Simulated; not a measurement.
# IHg2, PBE: a self-consistent calculation at fixed positions

Program: an electronic-structure code (development build), plane waves with its own PAW datasets. The cell is a known structure type with other elements put in, then strained and with its atoms displaced. It was generated, and needn't be a real material.

## Input

Lengths are in Å, energies in eV and positions fractional. Keys for the starting density, mixing and convergence are left out.

```yaml
crystal:
  lattice:
    - [2.615885, 4.355158, -0.1684]
    - [-2.634364, 4.365827, -0.060655]
    - [-0.085062, -0.104404, 4.1923]
  atoms:
    - { symbol: I, position: [0.040647, 0.991617, 0.012059] }
    - { symbol: Hg, position: [0.321254, 0.310501, 0.486557] }
    - { symbol: Hg, position: [0.646194, 0.721955, 0.429898] }
kpoints:
  mp_grid: { grid: [4, 4, 4], shift: [0.5, 0.0, 0.0] }
magnetization:
  spin_polarized: false
scf:
  occupations: { method: fermi_dirac, width: 0.0364 }
  lower_state_search: "off"
hamiltonian:
  pseudopotentials: { kind: paw }
  xc: pbe
basis:
  ecutwfc: 420
```

## Result

- Free energy: -35139.5512 eV per cell, -11713.1837 eV per atom (its zero depends on the PAW datasets)
- Energy extrapolated to zero smearing: -35139.5475 eV per cell
- Valence electrons: 57
- k-points at the start of the run: 32
- Spin: not polarised

Electrons near each atom are the smooth valence density's integral over a sphere (radii in Å: I 1.40, Hg 1.40). The spheres may overlap, only waves up to 11 Å⁻¹ are summed, and the values aren't ionic charges.

| Atom | Electrons |
|---|---|
| I 1 | 15.03 |
| Hg 2 | 18.50 |
| Hg 3 | 18.50 |

Long-wave Fourier components of the smooth valence density, as its integral over the cell times exp(-iG·r), in electrons:

| h k l | d, Å | Re | Im |
|---|---|---|---|
| 0 1 0 | 4.506 | 4.48 | 1.58 |
| 1 0 0 | 4.484 | -3.79 | -5.02 |
| 1 1 0 | 4.356 | -8.52 | -2.61 |
| 0 0 1 | 4.186 | -16.7 | -8.82 |
| 1 0 -1 | 3.158 | 19.7 | -3.40 |
| 1 1 -1 | 3.099 | 30.0 | -6.61 |
| 0 1 1 | 3.080 | 21.4 | 1.55 |
| 0 1 -1 | 3.054 | 12.5 | 0.42 |
| 1 0 1 | 2.970 | 24.9 | 2.61 |
| 1 1 1 | 2.944 | 22.3 | 0.68 |
| 1 -1 0 | 2.623 | 29.3 | 1.59 |
| 1 2 0 | 2.547 | 27.5 | -3.24 |
| 2 1 0 | 2.535 | 28.5 | -1.68 |
| 1 -1 -1 | 2.265 | -11.2 | -0.65 |

This state isn't known to be the ground state.
